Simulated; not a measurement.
# Cs2Cl6Ru, a composed functional: a self-consistent calculation at fixed positions

Program: an electronic-structure code (development build), plane waves with its own PAW datasets. The cell is a known structure type with other elements put in, then strained and with its atoms displaced. It was generated, and needn't be a real material.

## Input

Lengths are in Å, energies in eV and positions fractional. Keys for the starting density, mixing and convergence are left out.

```yaml
crystal:
  lattice:
    - [0.020084, 5.101648, 5.178926]
    - [5.361619, -0.072929, 5.27194]
    - [5.238959, 5.072002, 0.049731]
  atoms:
    - { symbol: Cs, position: [0.252904, 0.246102, 0.253395] }
    - { symbol: Cs, position: [0.766786, 0.757366, 0.725152] }
    - { symbol: Cl, position: [0.745322, 0.25156, 0.234454] }
    - { symbol: Cl, position: [0.232504, 0.778044, 0.24766] }
    - { symbol: Cl, position: [0.245349, 0.747453, 0.759088] }
    - { symbol: Cl, position: [0.746763, 0.241753, 0.782303] }
    - { symbol: Cl, position: [0.244904, 0.231961, 0.751384] }
    - { symbol: Cl, position: [0.747628, 0.778079, 0.2425] }
    - { symbol: Ru, position: [0.011969, 0.991886, 0.992435] }
kpoints:
  mp_grid: { grid: [3, 3, 3], shift: [0.0, 0.5, 0.0] }
magnetization:
  spin_polarized: false
scf:
  occupations: { method: fermi_dirac }
  lower_state_search: "off"
hamiltonian:
  pseudopotentials: { kind: paw }
  xc:
    exchange: { pbe: { weight: 1.0, kappa: 0.953, mu: 0.1104 } }
    correlation: pbe
basis:
  ecutwfc: 420
```

## Result

- Free energy: -23264.3593 eV per cell, -2584.9288 eV per atom (its zero depends on the PAW datasets)
- Energy extrapolated to zero smearing: -23264.1843 eV per cell
- Valence electrons: 76
- k-points at the start of the run: 14
- Spin: not polarised

Electrons near each atom are the smooth valence density's integral over a sphere (radii in Å: Cs 1.40, Cl 1.28, Ru 1.40). The spheres may overlap, only waves up to 11 Å⁻¹ are summed, and the values aren't ionic charges.

| Atom | Electrons |
|---|---|
| Cs 1 | 6.68 |
| Cs 2 | 6.68 |
| Cl 3 | 6.09 |
| Cl 4 | 6.12 |
| Cl 5 | 6.10 |
| Cl 6 | 6.12 |
| Cl 7 | 6.12 |
| Cl 8 | 6.12 |
| Ru 9 | 14.67 |

Long-wave Fourier components of the smooth valence density, as its integral over the cell times exp(-iG·r), in electrons:

| h k l | d, Å | Re | Im |
|---|---|---|---|
| 0 1 0 | 6.118 | 17.2 | 0.51 |
| 1 1 1 | 6.005 | 16.6 | 0.31 |
| 1 0 0 | 5.976 | 14.9 | -0.96 |
| 0 0 1 | 5.932 | 15.0 | 0.43 |
| 0 1 1 | 5.288 | 12.1 | -1.53 |
| 1 1 0 | 5.199 | 12.5 | 1.03 |
| 1 0 1 | 5.122 | 12.4 | 0.91 |
| 1 2 1 | 3.759 | 10.9 | -0.99 |
| 1 -1 0 | 3.716 | 10.6 | -2.73 |
| 0 1 -1 | 3.663 | 10.8 | -0.59 |
| 1 0 -1 | 3.658 | 10.1 | -1.17 |
| 1 1 2 | 3.644 | 10.7 | 2.53 |
| 2 1 1 | 3.634 | 10.5 | -0.49 |
| 0 2 1 | 3.219 | 12.5 | 1.21 |

This state isn't known to be the ground state.
